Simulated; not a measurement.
# YbS2Rb2O2, a composed functional: a self-consistent calculation at fixed positions

Program: an electronic-structure code (development build), plane waves with its own PAW datasets. The cell is a stack of two films. It was generated, and needn't be a real material.

## Input

Lengths are in Å, energies in eV and positions fractional. Keys for the starting density, mixing and convergence are left out.

```yaml
crystal:
  lattice:
    - [4.182293, -0.189163, 0.052799]
    - [2.264867, -3.847712, 0.105742]
    - [0.148459, -0.24292, 11.703824]
  atoms:
    - { symbol: Yb, position: [0.04327, 0.046563, 0.200485] }
    - { symbol: S, position: [0.713904, 0.70514, 0.317397] }
    - { symbol: S, position: [0.353209, 0.407813, 0.094678] }
    - { symbol: Rb, position: [0.37856, 0.369729, 0.48577] }
    - { symbol: Rb, position: [0.174695, 0.728137, 0.878432] }
    - { symbol: O, position: [0.753041, 0.653638, 0.672821] }
    - { symbol: O, position: [0.866751, 0.36539, 0.751617] }
kpoints:
  mp_grid: { grid: [5, 5, 2], shift: [0.5, 0.5, 0.5] }
magnetization:
  spin_polarized: false
scf:
  occupations: { method: cold, width: 0.0414 }
  lower_state_search: "off"
hamiltonian:
  pseudopotentials: { kind: paw }
  xc: { exchange: slater, correlation: pbe }
basis:
  ecutwfc: 420
```

## Result

- Free energy: -22538.2429 eV per cell, -3219.7490 eV per atom (its zero depends on the PAW datasets)
- Energy extrapolated to zero smearing: -22538.2428 eV per cell
- Valence electrons: 66
- k-points at the start of the run: 25
- Spin: not polarised

Electrons near each atom are the smooth valence density's integral over a sphere (radii in Å: Yb 1.40, S 1.32, Rb 1.40, O 0.95). The spheres may overlap, only waves up to 11 Å⁻¹ are summed, and the values aren't ionic charges.

| Atom | Electrons |
|---|---|
| Yb 1 | 21.98 |
| S 2 | 5.23 |
| S 3 | 5.26 |
| Rb 4 | 7.46 |
| Rb 5 | 7.49 |
| O 6 | 5.53 |
| O 7 | 5.55 |

Long-wave Fourier components of the smooth valence density, as its integral over the cell times exp(-iG·r), in electrons:

| h k l | d, Å | Re | Im |
|---|---|---|---|
| 0 0 1 | 11.694 | 4.52 | -14.4 |
| 0 0 2 | 5.847 | -20.2 | -9.44 |
| 0 0 3 | 3.898 | -16.2 | 5.54 |
| 1 1 0 | 3.790 | 13.4 | -7.11 |
| 0 1 0 | 3.739 | 3.16 | -2.03 |
| 1 1 1 | 3.649 | 7.90 | -13.1 |
| 0 1 1 | 3.604 | 0.78 | -18.6 |
| 1 1 -1 | 3.563 | 14.2 | 10.7 |
| 0 1 -1 | 3.521 | 14.0 | 20.3 |
| 1 0 0 | 3.508 | 16.2 | -3.84 |
| 1 0 1 | 3.360 | 0.98 | -15.9 |
| 1 0 -1 | 3.360 | 16.8 | 2.58 |
| 1 1 2 | 3.241 | -15.1 | 16.3 |
| 0 1 2 | 3.209 | -19.6 | -7.20 |

This state isn't known to be the ground state.
